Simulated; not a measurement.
# B2CoNi2Y, PBE: a self-consistent calculation at fixed positions

Program: an electronic-structure code (development build), plane waves with its own PAW datasets. The cell is a crystal's, with a point defect. It was generated, and needn't be a real material.

## Input

Lengths are in Å, energies in eV and positions fractional. Keys for the starting density, mixing and convergence are left out.

```yaml
crystal:
  lattice:
    - [2.369756, 4.213908, 0.02705]
    - [-2.576718, 4.333398, -0.049935]
    - [0.046381, -0.00796, 3.020184]
  atoms:
    - { symbol: B, position: [0.264214, 0.355818, 0.986863] }
    - { symbol: B, position: [0.639479, 0.69264, 0.004686] }
    - { symbol: Co, position: [0.494566, 0.506921, 0.439312] }
    - { symbol: Ni, position: [0.477931, 0.000674, 0.511974] }
    - { symbol: Ni, position: [0.976229, 0.495696, 0.521937] }
    - { symbol: "Y", position: [0.974591, 0.991419, 0.049818] }
kpoints:
  mp_grid: { grid: [4, 4, 6], shift: [0.5, 0.0, 0.0] }
magnetization:
  spin_polarized: false
scf:
  occupations: { method: fermi_dirac }
  lower_state_search: "off"
hamiltonian:
  pseudopotentials: { kind: paw }
  xc: pbe
basis:
  ecutwfc: 420
```

## Result

- Free energy: -20968.1804 eV per cell, -3494.6967 eV per atom (its zero depends on the PAW datasets)
- Energy extrapolated to zero smearing: -20968.1316 eV per cell
- Valence electrons: 70
- k-points at the start of the run: 48
- Spin: not polarised

Electrons near each atom are the smooth valence density's integral over a sphere (radii in Å: B 1.15, Co 1.39, Ni 1.38, Y 1.40). The spheres may overlap, only waves up to 11 Å⁻¹ are summed, and the values aren't ionic charges.

| Atom | Electrons |
|---|---|
| B 1 | 3.10 |
| B 2 | 3.19 |
| Co 3 | 17.36 |
| Ni 4 | 18.40 |
| Ni 5 | 18.66 |
| Y 6 | 9.15 |

Long-wave Fourier components of the smooth valence density, as its integral over the cell times exp(-iG·r), in electrons:

| h k l | d, Å | Re | Im |
|---|---|---|---|
| 0 1 0 | 4.369 | -9.18 | 0.88 |
| 1 1 0 | 4.270 | -11.4 | -3.77 |
| 1 0 0 | 4.190 | -8.79 | 0.36 |
| 0 0 1 | 3.019 | -31.0 | -3.40 |
| 1 2 0 | 2.520 | -5.64 | 2.59 |
| 0 1 -1 | 2.518 | 13.1 | -1.85 |
| 1 0 1 | 2.478 | 13.7 | 4.41 |
| 1 -1 0 | 2.470 | -7.38 | -1.05 |
| 1 1 -1 | 2.470 | 15.6 | 12.6 |
| 1 1 1 | 2.460 | 16.7 | -3.58 |
| 0 1 1 | 2.450 | 13.6 | 2.43 |
| 1 0 -1 | 2.422 | 13.4 | -3.08 |
| 2 1 0 | 2.417 | -5.77 | 1.34 |
| 0 2 0 | 2.184 | 35.2 | 0.18 |

This state isn't known to be the ground state.
